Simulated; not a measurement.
# Gd2Se2, PBE: a self-consistent calculation at fixed positions

Program: an electronic-structure code (development build), plane waves with its own PAW datasets. The cell matches entry 9008640 of the Crystallography Open Database, at 1.006 times its volume per atom.

## Input

Lengths are in Å, energies in eV and positions fractional. Keys for the starting density, mixing and convergence are left out.

```yaml
crystal:
  lattice:
    - [2.89130887, 5.78261774, 2.89130887]
    - [2.89130887, 0.0, 2.89130887]
    - [-2.89130887, 0.0, 2.89130887]
  atoms:
    - { symbol: Gd, position: [0.0, 0.0, 0.0] }
    - { symbol: Gd, position: [0.5, 0.0, 0.5] }
    - { symbol: Se, position: [0.0, 0.5, 0.5] }
    - { symbol: Se, position: [0.5, 0.5, 0.0] }
kpoints:
  mp_grid: { grid: [3, 5, 5], shift: [0.5, 0.5, 0.5] }
magnetization:
  spin_polarized: true
scf:
  occupations: { method: fermi_dirac, width: 0.0153 }
hamiltonian:
  pseudopotentials: { kind: paw }
  xc: pbe
basis:
  ecutwfc: 420
```

## Result

- Free energy: -29610.0234 eV per cell, -7402.5059 eV per atom (its zero depends on the PAW datasets)
- Energy extrapolated to zero smearing: -29610.0210 eV per cell
- Valence electrons: 68
- k-points at the start of the run: 38 (the crystal's symmetry wasn't imposed)
- Spin: collinear
- Total spin moment of the cell: about 0.0 μB

Electrons near each atom are the smooth valence density's integral over a sphere (radii in Å: Gd 1.40, Se 1.40). The spheres may overlap, only waves up to 11 Å⁻¹ are summed, and the values aren't ionic charges. The spin moments are the program's own, from other spheres that don't overlap.

| Atom | Electrons | Spin moment, μB |
|---|---|---|
| Gd 1 | 15.76 | -6.81 |
| Gd 2 | 15.76 | 6.81 |
| Se 3 | 15.22 | 0.01 |
| Se 4 | 15.22 | -0.01 |

Long-wave Fourier components of the smooth valence density, as its integral over the cell times exp(-iG·r), in electrons:

| h k l | d, Å | Re | Im |
|---|---|---|---|
| 0 1 0 | 3.339 | -0.58 | 0.00 |
| 1 0 1 | 3.339 | -0.58 | 0.00 |
| 1 0 -1 | 3.339 | -0.58 | 0.00 |
| 2 1 0 | 3.339 | -0.58 | 0.00 |
| 1 1 1 | 2.891 | 41.5 | 0.00 |
| 1 1 -1 | 2.891 | 41.5 | 0.00 |
| 2 0 0 | 2.891 | 41.4 | 0.00 |
| 2 2 0 | 2.045 | 29.4 | 0.00 |
| 0 0 2 | 2.045 | 29.4 | 0.00 |
| 1 -1 1 | 2.045 | 29.4 | 0.00 |
| 1 -1 -1 | 2.045 | 29.4 | 0.00 |
| 3 1 1 | 2.045 | 29.4 | 0.00 |
| 3 1 -1 | 2.045 | 29.4 | 0.00 |
| 0 1 -2 | 1.744 | -3.03 | 0.00 |

This state isn't known to be the ground state.
